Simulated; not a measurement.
# F6KAgCs2, a composed functional: a self-consistent calculation at fixed positions

Program: an electronic-structure code (development build), plane waves with its own PAW datasets. The cell is a slab in vacuum. It was generated, and needn't be a real material.

## Input

Lengths are in Å, energies in eV and positions fractional. Keys for the starting density, mixing and convergence are left out.

```yaml
crystal:
  lattice:
    - [6.716946, 0.0, 0.0]
    - [3.42426, 5.794513, 0.0]
    - [0.0, 0.0, 21.03902765]
  atoms:
    - { symbol: F, position: [0.357804, 0.353781, 0.47752085] }
    - { symbol: F, position: [0.052696, 0.500494, 0.58428865] }
    - { symbol: F, position: [0.017846, 0.074092, 0.58536825] }
    - { symbol: F, position: [0.360144, 0.892562, 0.46725161] }
    - { symbol: F, position: [0.508654, 0.073076, 0.58866821] }
    - { symbol: F, position: [0.885994, 0.36847, 0.47749394] }
    - { symbol: K, position: [0.537474, 0.543525, 0.40401107] }
    - { symbol: Ag, position: [0.200434, 0.205964, 0.52600334] }
    - { symbol: Cs, position: [0.513588, 0.556072, 0.59598893] }
    - { symbol: Cs, position: [0.884974, 0.84788, 0.4644882] }
kpoints:
  mp_grid: { grid: [3, 3, 1], shift: [0.5, 0.5, 0.0] }
magnetization:
  spin_polarized: false
scf:
  occupations: { method: fermi_dirac, width: 0.0358 }
  lower_state_search: "off"
hamiltonian:
  pseudopotentials: { kind: paw }
  xc: { exchange: { b88: 0.81, rpbe: 0.19 }, correlation: pbe }
efield:
  axis: 3
  dipole_correction: true
basis:
  ecutwfc: 420
```

## Result

- Free energy: -25393.6457 eV per cell, -2539.3646 eV per atom (its zero depends on the PAW datasets)
- Energy extrapolated to zero smearing: -25393.6052 eV per cell
- Valence electrons: 88
- k-points at the start of the run: 5
- Spin: not polarised

Electrons near each atom are the smooth valence density's integral over a sphere (radii in Å: F 0.96, K 1.40, Ag 1.40, Cs 1.40). The spheres may overlap, only waves up to 11 Å⁻¹ are summed, and the values aren't ionic charges.

| Atom | Electrons |
|---|---|
| F 1 | 6.67 |
| F 2 | 6.60 |
| F 3 | 6.58 |
| F 4 | 6.67 |
| F 5 | 6.58 |
| F 6 | 6.67 |
| K 7 | 7.86 |
| Ag 8 | 17.98 |
| Cs 9 | 6.69 |
| Cs 10 | 6.68 |

Long-wave Fourier components of the smooth valence density, as the integral over the cell of the density times exp(-iG·r), in electrons:

| h k l | d, Å | Re | Im |
|---|---|---|---|
| 0 0 1 | 21.039 | -80.4 | 8.73 |
| 0 0 2 | 10.520 | 60.1 | -14.0 |
| 0 0 3 | 7.013 | -34.4 | 13.9 |
| 1 1 0 | 5.840 | -10.8 | -14.2 |
| 0 1 0 | 5.795 | -2.80 | -18.7 |
| 1 0 0 | 5.783 | -0.68 | -17.9 |
| 1 1 1 | 5.627 | 11.7 | 7.69 |
| 1 1 -1 | 5.627 | 11.8 | 18.8 |
| 0 1 1 | 5.587 | 7.59 | 21.9 |
| 0 1 -1 | 5.587 | -4.55 | 14.8 |
| 1 0 1 | 5.576 | 3.41 | 21.7 |
| 1 0 -1 | 5.576 | -4.94 | 13.6 |
| 0 0 4 | 5.260 | 11.3 | -8.58 |
| 1 1 2 | 5.106 | -13.9 | -0.87 |

This state isn't known to be the ground state.
